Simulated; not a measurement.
# Mn4Na4, PBE: a self-consistent calculation at fixed positions

Program: an electronic-structure code (development build), plane waves with its own PAW datasets. The cell is a known structure type with other elements put in, at an estimated volume. It was generated, and needn't be a real material.

## Input

Lengths are in Å, energies in eV and positions fractional. Keys for the starting density, mixing and convergence are left out.

```yaml
crystal:
  lattice:
    - [4.887748, 0.0, 0.0]
    - [0.0, 4.887748, 0.0]
    - [0.0, 0.0, 4.887748]
  atoms:
    - { symbol: Mn, position: [0.138, 0.138, 0.138] }
    - { symbol: Mn, position: [0.362, 0.862, 0.638] }
    - { symbol: Mn, position: [0.638, 0.362, 0.862] }
    - { symbol: Mn, position: [0.862, 0.638, 0.362] }
    - { symbol: Na, position: [0.845, 0.845, 0.845] }
    - { symbol: Na, position: [0.655, 0.155, 0.345] }
    - { symbol: Na, position: [0.345, 0.655, 0.155] }
    - { symbol: Na, position: [0.155, 0.345, 0.655] }
kpoints:
  mp_grid: { grid: [4, 4, 4], shift: [0.0, 0.0, 0.0] }
magnetization:
  spin_polarized: false
scf:
  occupations: { method: cold, width: 0.1103 }
  lower_state_search: "off"
hamiltonian:
  pseudopotentials: { kind: paw }
  xc: pbe
basis:
  ecutwfc: 420
```

## Result

- Free energy: -21525.0264 eV per cell, -2690.6283 eV per atom (its zero depends on the PAW datasets)
- Energy extrapolated to zero smearing: -21525.0289 eV per cell
- Valence electrons: 96
- k-points at the start of the run: 11
- Spin: not polarised

Electrons near each atom are the smooth valence density's integral over a sphere (radii in Å: Mn 1.40, Na 1.40). The spheres may overlap, only waves up to 11 Å⁻¹ are summed, and the values aren't ionic charges.

| Atom | Electrons |
|---|---|
| Mn 1 | 14.26 |
| Mn 2 | 14.26 |
| Mn 3 | 14.26 |
| Mn 4 | 14.26 |
| Na 5 | 8.86 |
| Na 6 | 8.86 |
| Na 7 | 8.86 |
| Na 8 | 8.86 |

Long-wave Fourier components of the smooth valence density, as its integral over the cell times exp(-iG·r), in electrons:

| h k l | d, Å | Re | Im |
|---|---|---|---|
| 0 1 1 | 3.456 | 0.00 | -9.19 |
| 0 1 -1 | 3.456 | 0.00 | -9.19 |
| 1 0 1 | 3.456 | 0.00 | -9.19 |
| 1 0 -1 | 3.456 | 0.00 | 9.19 |
| 1 1 0 | 3.456 | 0.00 | -9.19 |
| 1 -1 0 | 3.456 | 0.00 | -9.19 |
| 1 1 1 | 2.822 | 15.5 | 3.04 |
| 1 1 -1 | 2.822 | 15.5 | -3.04 |
| 1 -1 1 | 2.822 | 15.5 | -3.04 |
| 1 -1 -1 | 2.822 | 15.5 | 3.04 |
| 0 0 2 | 2.444 | -14.6 | 0.00 |
| 0 2 0 | 2.444 | -14.6 | 0.00 |
| 2 0 0 | 2.444 | -14.6 | 0.00 |
| 0 1 2 | 2.186 | 0.00 | -8.96 |

This state isn't known to be the ground state.
